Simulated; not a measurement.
# F6FeNbO, r2SCAN: a self-consistent calculation at fixed positions

Program: an electronic-structure code (development build), plane waves with its own PAW datasets. The cell is a crystal's, with a point defect. It was generated, and needn't be a real material.

## Input

Lengths are in Å, energies in eV and positions fractional. Keys for the starting density, mixing and convergence are left out.

```yaml
crystal:
  lattice:
    - [2.842673, 4.931566, 0.171123]
    - [-2.781712, 4.89637, 0.125319]
    - [0.019718, -3.126371, 4.846183]
  atoms:
    - { symbol: F, position: [0.352824, 0.182218, 0.278198] }
    - { symbol: F, position: [0.74612, 0.347151, 0.26922] }
    - { symbol: F, position: [0.166672, 0.745916, 0.270195] }
    - { symbol: F, position: [0.641774, 0.834498, 0.737742] }
    - { symbol: F, position: [0.279138, 0.638411, 0.7284] }
    - { symbol: F, position: [0.828701, 0.268526, 0.741763] }
    - { symbol: Fe, position: [0.004793, 0.004614, 0.98838] }
    - { symbol: Nb, position: [0.499984, 0.508879, 0.498102] }
    - { symbol: O, position: [0.232124, 0.297455, 0.762718] }
kpoints:
  mp_grid: { grid: [4, 4, 4], shift: [0.0, 0.5, 0.0] }
magnetization:
  spin_polarized: false
scf:
  occupations: { method: methfessel_paxton, width: 0.1583 }
  lower_state_search: "off"
hamiltonian:
  pseudopotentials: { kind: paw }
  xc: r2scan
total_charge: -1
basis:
  ecutwfc: 500
```

## Result

- Free energy: -14467.5095 eV per cell, -1607.5011 eV per atom (its zero depends on the PAW datasets)
- Energy extrapolated to zero smearing: -14467.5092 eV per cell
- Valence electrons: 78
- k-points at the start of the run: 32
- Spin: not polarised

Electrons near each atom are the smooth valence density's integral over a sphere (radii in Å: F 0.96, Fe 1.40, Nb 1.40, O 0.95). The spheres may overlap, only waves up to 11 Å⁻¹ are summed, and the values aren't ionic charges.

| Atom | Electrons |
|---|---|
| F 1 | 6.73 |
| F 2 | 6.76 |
| F 3 | 6.74 |
| F 4 | 6.72 |
| F 5 | 6.77 |
| F 6 | 6.74 |
| Fe 7 | 14.96 |
| Nb 8 | 11.77 |
| O 9 | 5.36 |

Long-wave Fourier components of the smooth valence density, as its integral over the cell times exp(-iG·r), in electrons:

| h k l | d, Å | Re | Im |
|---|---|---|---|
| 0 0 1 | 4.938 | 0.16 | 6.57 |
| 1 0 0 | 4.718 | 1.89 | -5.89 |
| 0 1 0 | 4.636 | -0.09 | -5.88 |
| 1 1 -1 | 4.577 | 1.34 | 4.14 |
| 1 1 0 | 4.209 | 25.0 | -0.52 |
| 0 1 -1 | 4.030 | 24.6 | -0.29 |
| 1 0 -1 | 4.009 | 24.8 | -0.14 |
| 1 0 1 | 3.020 | 15.6 | 0.42 |
| 0 1 1 | 2.968 | 14.8 | -1.67 |
| 1 1 -2 | 2.874 | 14.2 | -2.02 |
| 2 1 -1 | 2.842 | 7.55 | -1.02 |
| 1 2 -1 | 2.813 | 8.45 | -3.65 |
| 1 -1 0 | 2.812 | 8.26 | 2.63 |
| 1 1 1 | 2.607 | 5.31 | -3.77 |

This state isn't known to be the ground state.
